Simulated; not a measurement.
# RbZn4P3Ge3Te3, r2SCAN: a self-consistent calculation at fixed positions

Program: an electronic-structure code (development build), plane waves with its own PAW datasets. The cell is a stack of two films. It was generated, and needn't be a real material.

## Input

Lengths are in Å, energies in eV and positions fractional. Keys for the starting density, mixing and convergence are left out.

```yaml
crystal:
  lattice:
    - [4.136896, -0.045277, 0.019872]
    - [0.045277, -4.285928, -0.038425]
    - [0.093242, 0.180297, 19.215944]
  atoms:
    - { symbol: Rb, position: [0.908787, 0.020415, 0.443256] }
    - { symbol: Zn, position: [0.40888, 0.021661, 0.271685] }
    - { symbol: Zn, position: [0.902674, 0.508475, 0.275078] }
    - { symbol: Zn, position: [0.440839, 0.024278, 0.117975] }
    - { symbol: Zn, position: [0.911159, 0.538993, 0.118242] }
    - { symbol: P, position: [0.402792, 0.535765, 0.333799] }
    - { symbol: P, position: [0.407846, 0.51903, 0.053524] }
    - { symbol: P, position: [0.915325, 0.038938, 0.193441] }
    - { symbol: Ge, position: [0.444172, 0.761765, 0.593323] }
    - { symbol: Ge, position: [0.930786, 0.264774, 0.754111] }
    - { symbol: Ge, position: [0.421004, 0.759726, 0.910041] }
    - { symbol: Te, position: [0.929427, 0.260053, 0.593653] }
    - { symbol: Te, position: [0.441611, 0.767279, 0.756099] }
    - { symbol: Te, position: [0.92562, 0.269773, 0.914304] }
kpoints:
  mp_grid: { grid: [4, 4, 1], shift: [0.0, 0.5, 0.5] }
magnetization:
  spin_polarized: false
scf:
  occupations: { method: fermi_dirac }
  lower_state_search: "off"
hamiltonian:
  pseudopotentials: { kind: paw }
  xc: r2scan
basis:
  ecutwfc: 500
```

## Result

- Free energy: -52752.9117 eV per cell, -3768.0651 eV per atom (its zero depends on the PAW datasets)
- Energy extrapolated to zero smearing: -52752.8737 eV per cell
- Valence electrons: 162
- k-points at the start of the run: 8
- Spin: not polarised

Electrons near each atom are the smooth valence density's integral over a sphere (radii in Å: Rb 1.40, Zn 1.40, P 1.39, Ge 1.40, Te 1.40). The spheres may overlap, only waves up to 11 Å⁻¹ are summed, and the values aren't ionic charges.

| Atom | Electrons |
|---|---|
| Rb 1 | 7.50 |
| Zn 2 | 11.29 |
| Zn 3 | 11.37 |
| Zn 4 | 11.29 |
| Zn 5 | 11.32 |
| P 6 | 4.61 |
| P 7 | 4.51 |
| P 8 | 4.71 |
| Ge 9 | 12.57 |
| Ge 10 | 12.57 |
| Ge 11 | 12.54 |
| Te 12 | 14.15 |
| Te 13 | 14.07 |
| Te 14 | 14.04 |

Long-wave Fourier components of the smooth valence density, as its integral over the cell times exp(-iG·r), in electrons:

| h k l | d, Å | Re | Im |
|---|---|---|---|
| 0 0 1 | 19.213 | 11.2 | 8.47 |
| 0 0 2 | 9.606 | -20.5 | -11.8 |
| 0 0 3 | 6.404 | -4.40 | 20.7 |
| 0 0 4 | 4.803 | -10.2 | -12.5 |
| 0 1 0 | 4.285 | 2.23 | -1.07 |
| 0 1 -1 | 4.198 | -5.49 | 2.52 |
| 0 1 1 | 4.165 | -6.57 | -0.04 |
| 1 0 0 | 4.136 | 1.38 | 4.85 |
| 1 0 1 | 4.052 | -4.16 | -3.82 |
| 1 0 -1 | 4.035 | -5.69 | -2.07 |
| 0 1 -2 | 3.940 | 0.62 | -0.43 |
| 0 1 2 | 3.886 | 0.71 | -0.72 |
| 0 0 5 | 3.843 | -21.7 | 25.8 |
| 1 0 2 | 3.813 | 4.52 | 2.57 |

This state isn't known to be the ground state.
